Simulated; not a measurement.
# OsFe, r2SCAN with spin-orbit coupling: a self-consistent calculation at fixed positions

Program: an electronic-structure code (development build), plane waves with its own PAW datasets. The cell is a known structure type with other elements put in, at an estimated volume. It was generated, and needn't be a real material.

## Input

Lengths are in Å, energies in eV and positions fractional. Keys for the starting density, mixing and convergence are left out.

```yaml
crystal:
  lattice:
    - [0.0, 2.358024, 2.358024]
    - [2.358024, 0.0, 2.358024]
    - [2.358024, 2.358024, 0.0]
  atoms:
    - { symbol: Os, position: [0.0, 0.0, 0.0] }
    - { symbol: Fe, position: [0.5, 0.5, 0.5] }
kpoints:
  mp_grid: { grid: [7, 7, 7], shift: [0.0, 0.0, 0.0] }
magnetization:
  noncollinear: true
  spin_orbit: true
scf:
  occupations: { method: cold, width: 0.1335 }
hamiltonian:
  pseudopotentials: { kind: paw_fr }
  xc: r2scan
basis:
  ecutwfc: 500
```

## Result

- Free energy: -15854.3164 eV per cell, -7927.1582 eV per atom (its zero depends on the PAW datasets)
- Energy extrapolated to zero smearing: -15854.3142 eV per cell
- Valence electrons: 32
- k-points at the start of the run: 20
- Spin: spinor wavefunctions, with every site's spin moment under 0.01 μB

Electrons near each atom are the smooth valence density's integral over a sphere (radii in Å: Os 1.40, Fe 1.40). The spheres may overlap, only waves up to 11 Å⁻¹ are summed, and the values aren't ionic charges.

| Atom | Electrons |
|---|---|
| Os 1 | 15.16 |
| Fe 2 | 16.77 |

Long-wave Fourier components of the smooth valence density, as its integral over the cell times exp(-iG·r), in electrons:

| h k l | d, Å | Re | Im |
|---|---|---|---|
| 0 0 1 | 2.723 | -2.66 | 0.00 |
| 0 1 0 | 2.723 | -2.66 | 0.00 |
| 1 0 0 | 2.723 | -2.66 | 0.00 |
| 1 1 1 | 2.723 | -2.66 | 0.00 |
| 0 1 1 | 2.358 | 16.4 | 0.00 |
| 1 0 1 | 2.358 | 16.4 | 0.00 |
| 1 1 0 | 2.358 | 16.4 | 0.00 |
| 0 1 -1 | 1.667 | 10.3 | 0.00 |
| 1 0 -1 | 1.667 | 10.3 | 0.00 |
| 1 1 2 | 1.667 | 10.3 | 0.00 |
| 1 -1 0 | 1.667 | 10.3 | 0.00 |
| 1 2 1 | 1.667 | 10.3 | 0.00 |
| 2 1 1 | 1.667 | 10.3 | 0.00 |
| 0 1 2 | 1.422 | -3.26 | 0.00 |

A later search on this cell and these settings reached a lower state, so the state above isn't the ground state.
